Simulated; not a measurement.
# TbRh2Si2, PBE: a self-consistent calculation at fixed positions

Program: an electronic-structure code (development build), plane waves with its own PAW datasets. The cell is disordered. It was generated, and needn't be a real material.

## Input

Lengths are in Å, energies in eV and positions fractional. Keys for the starting density, mixing and convergence are left out.

```yaml
crystal:
  lattice:
    - [4.629939, -0.880727, 0.311177]
    - [-0.213999, 3.885941, -0.429527]
    - [0.435768, -0.222175, 5.055793]
  atoms:
    - { symbol: Tb, position: [0.848017, 0.227049, 0.899878] }
    - { symbol: Rh, position: [0.471395, 0.66913, 0.200699] }
    - { symbol: Rh, position: [0.295339, 0.823162, 0.709968] }
    - { symbol: Si, position: [0.738642, 0.612541, 0.55148] }
    - { symbol: Si, position: [0.031015, 0.865866, 0.219921] }
kpoints:
  mp_grid: { grid: [4, 5, 4], shift: [0.0, 0.0, 0.5] }
magnetization:
  spin_polarized: false
scf:
  occupations: { method: fermi_dirac }
  lower_state_search: "off"
hamiltonian:
  pseudopotentials: { kind: paw }
  xc: pbe
basis:
  ecutwfc: 420
```

## Result

- Free energy: -24016.6625 eV per cell, -4803.3325 eV per atom (its zero depends on the PAW datasets)
- Energy extrapolated to zero smearing: -24016.2586 eV per cell
- Valence electrons: 61
- k-points at the start of the run: 40
- Spin: not polarised

Electrons near each atom are the smooth valence density's integral over a sphere (radii in Å: Tb 1.40, Rh 1.40, Si 1.40). The spheres may overlap, only waves up to 11 Å⁻¹ are summed, and the values aren't ionic charges.

| Atom | Electrons |
|---|---|
| Tb 1 | 17.15 |
| Rh 2 | 16.37 |
| Rh 3 | 16.27 |
| Si 4 | 3.70 |
| Si 5 | 3.65 |

Long-wave Fourier components of the smooth valence density, as its integral over the cell times exp(-iG·r), in electrons:

| h k l | d, Å | Re | Im |
|---|---|---|---|
| 0 0 1 | 4.977 | 11.4 | 7.65 |
| 1 0 0 | 4.543 | -6.72 | -1.64 |
| 0 1 0 | 3.766 | 1.23 | 11.3 |
| 1 0 1 | 3.585 | 5.90 | 20.4 |
| 1 -1 0 | 3.289 | -15.0 | 15.3 |
| 0 1 -1 | 3.200 | -7.76 | -19.8 |
| 1 0 -1 | 3.165 | 1.37 | -1.51 |
| 1 -1 1 | 3.034 | 2.34 | -8.27 |
| 0 1 1 | 2.839 | 6.02 | 0.35 |
| 1 1 0 | 2.622 | 22.1 | -18.4 |
| 1 -1 -1 | 2.523 | -8.34 | 24.7 |
| 0 0 2 | 2.489 | -12.2 | -0.55 |
| 1 1 -1 | 2.334 | 4.91 | -9.10 |
| 1 0 2 | 2.307 | -1.61 | 21.3 |

This state isn't known to be the ground state.
